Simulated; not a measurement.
# Cu2O6V2, a composed functional: a self-consistent calculation at fixed positions

Program: an electronic-structure code (development build), plane waves with its own PAW datasets. The cell matches entry 1530636 of the Crystallography Open Database, at 1.005 times its volume per atom.

## Input

Lengths are in Å, energies in eV and positions fractional. Keys for the starting density, mixing and convergence are left out.

```yaml
crystal:
  lattice:
    - [2.48718984, 1.435979, 4.7027521]
    - [-2.48718984, 1.435979, 4.7027521]
    - [0.0, -2.87195801, 4.7027521]
  atoms:
    - { symbol: Cu, position: [0.14183, 0.14183, 0.14183] }
    - { symbol: Cu, position: [0.85817, 0.85817, 0.85817] }
    - { symbol: O, position: [0.44695, 0.71405, 0.0685] }
    - { symbol: O, position: [0.0685, 0.44695, 0.71405] }
    - { symbol: O, position: [0.71405, 0.0685, 0.44695] }
    - { symbol: O, position: [0.55305, 0.28595, 0.9315] }
    - { symbol: O, position: [0.9315, 0.55305, 0.28595] }
    - { symbol: O, position: [0.28595, 0.9315, 0.55305] }
    - { symbol: V, position: [0.35471, 0.35471, 0.35471] }
    - { symbol: V, position: [0.64529, 0.64529, 0.64529] }
kpoints:
  mp_grid: { grid: [5, 5, 5], shift: [0.0, 0.0, 0.0] }
magnetization:
  spin_polarized: false
scf:
  occupations: { method: fermi_dirac }
  lower_state_search: "off"
hamiltonian:
  pseudopotentials: { kind: paw }
  xc:
    exchange: { pbe: { weight: 1.0, kappa: 0.657, mu: 0.1943 } }
    correlation: pbe
basis:
  ecutwfc: 420
```

## Result

- Free energy: -22423.3069 eV per cell, -2242.3307 eV per atom (its zero depends on the PAW datasets)
- Energy extrapolated to zero smearing: -22423.2908 eV per cell
- Valence electrons: 100
- k-points at the start of the run: 23
- Spin: not polarised

Electrons near each atom are the smooth valence density's integral over a sphere (radii in Å: Cu 1.40, O 0.95, V 1.40). The spheres may overlap, only waves up to 11 Å⁻¹ are summed, and the values aren't ionic charges.

| Atom | Electrons |
|---|---|
| Cu 1 | 18.61 |
| Cu 2 | 18.61 |
| O 3 | 5.71 |
| O 4 | 5.71 |
| O 5 | 5.71 |
| O 6 | 5.71 |
| O 7 | 5.71 |
| O 8 | 5.71 |
| V 9 | 13.78 |
| V 10 | 13.78 |

Long-wave Fourier components of the smooth valence density, as its integral over the cell times exp(-iG·r), in electrons:

| h k l | d, Å | Re | Im |
|---|---|---|---|
| 1 1 1 | 4.703 | -6.67 | 0.00 |
| 0 0 1 | 4.120 | 5.69 | 0.00 |
| 0 1 0 | 4.120 | 5.69 | 0.00 |
| 1 0 0 | 4.120 | 5.69 | 0.00 |
| 0 1 1 | 3.677 | -13.8 | 0.00 |
| 1 0 1 | 3.677 | -13.8 | 0.00 |
| 1 1 0 | 3.677 | -13.8 | 0.00 |
| 1 1 2 | 2.729 | -37.1 | 0.00 |
| 1 2 1 | 2.729 | -37.1 | 0.00 |
| 2 1 1 | 2.729 | -37.1 | 0.00 |
| 1 -1 0 | 2.487 | 29.5 | 0.00 |
| 0 1 -1 | 2.487 | 29.5 | 0.00 |
| 1 0 -1 | 2.487 | 29.5 | 0.00 |
| 1 2 2 | 2.360 | -3.06 | 0.00 |

This state isn't known to be the ground state.
